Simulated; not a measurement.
# HfRb2F6, a composed functional: a self-consistent calculation at fixed positions

Program: an electronic-structure code (development build), plane waves with its own PAW datasets. The cell is a known structure type with other elements put in, then strained and with its atoms displaced. It was generated, and needn't be a real material.

## Input

Lengths are in Å, energies in eV and positions fractional. Keys for the starting density, mixing and convergence are left out.

```yaml
crystal:
  lattice:
    - [3.328179, 5.591214, -0.008306]
    - [-3.191303, 5.512189, -0.089806]
    - [0.063771, -0.044323, 4.993185]
  atoms:
    - { symbol: Hf, position: [0.993976, 0.002661, 0.008511] }
    - { symbol: Rb, position: [0.332392, 0.332133, 0.692911] }
    - { symbol: Rb, position: [0.666595, 0.670763, 0.298547] }
    - { symbol: F, position: [0.161646, 0.673076, 0.194515] }
    - { symbol: F, position: [0.163979, 0.153869, 0.203428] }
    - { symbol: F, position: [0.678182, 0.14948, 0.193645] }
    - { symbol: F, position: [0.840105, 0.319853, 0.807479] }
    - { symbol: F, position: [0.319106, 0.841079, 0.805039] }
    - { symbol: F, position: [0.830329, 0.845729, 0.80024] }
kpoints:
  mp_grid: { grid: [3, 3, 4], shift: [0.5, 0.5, 0.0] }
magnetization:
  spin_polarized: false
scf:
  occupations: { method: cold, width: 0.0116 }
  lower_state_search: "off"
hamiltonian:
  pseudopotentials: { kind: paw }
  xc: { exchange: r2scan, correlation: pbe }
basis:
  ecutwfc: 500
```

## Result

- Free energy: -27159.9157 eV per cell, -3017.7684 eV per atom (its zero depends on the PAW datasets)
- Energy extrapolated to zero smearing: -27159.9157 eV per cell
- Valence electrons: 86
- k-points at the start of the run: 19
- Spin: not polarised

Electrons near each atom are the smooth valence density's integral over a sphere (radii in Å: Hf 1.40, Rb 1.40, F 0.96). The spheres may overlap, only waves up to 11 Å⁻¹ are summed, and the values aren't ionic charges.

| Atom | Electrons |
|---|---|
| Hf 1 | 24.18 |
| Rb 2 | 7.45 |
| Rb 3 | 7.45 |
| F 4 | 6.75 |
| F 5 | 6.77 |
| F 6 | 6.77 |
| F 7 | 6.76 |
| F 8 | 6.75 |
| F 9 | 6.76 |

Long-wave Fourier components of the smooth valence density, as its integral over the cell times exp(-iG·r), in electrons:

| h k l | d, Å | Re | Im |
|---|---|---|---|
| 1 0 0 | 5.681 | 23.5 | 0.82 |
| 0 1 0 | 5.560 | 24.8 | -0.17 |
| 1 1 0 | 5.550 | 23.1 | 0.77 |
| 0 0 1 | 4.991 | 30.4 | -1.28 |
| 1 0 1 | 3.774 | 22.7 | 0.15 |
| 0 1 -1 | 3.773 | 23.8 | 1.06 |
| 1 1 -1 | 3.745 | 23.2 | 0.93 |
| 1 0 -1 | 3.726 | 24.1 | 2.25 |
| 1 1 1 | 3.678 | 24.4 | -0.22 |
| 0 1 1 | 3.658 | 23.2 | -1.17 |
| 1 -1 0 | 3.258 | 15.8 | 1.86 |
| 2 1 0 | 3.252 | 15.7 | 0.20 |
| 1 2 0 | 3.184 | 15.5 | 0.04 |
| 2 0 0 | 2.841 | -4.29 | 0.98 |

This state isn't known to be the ground state.
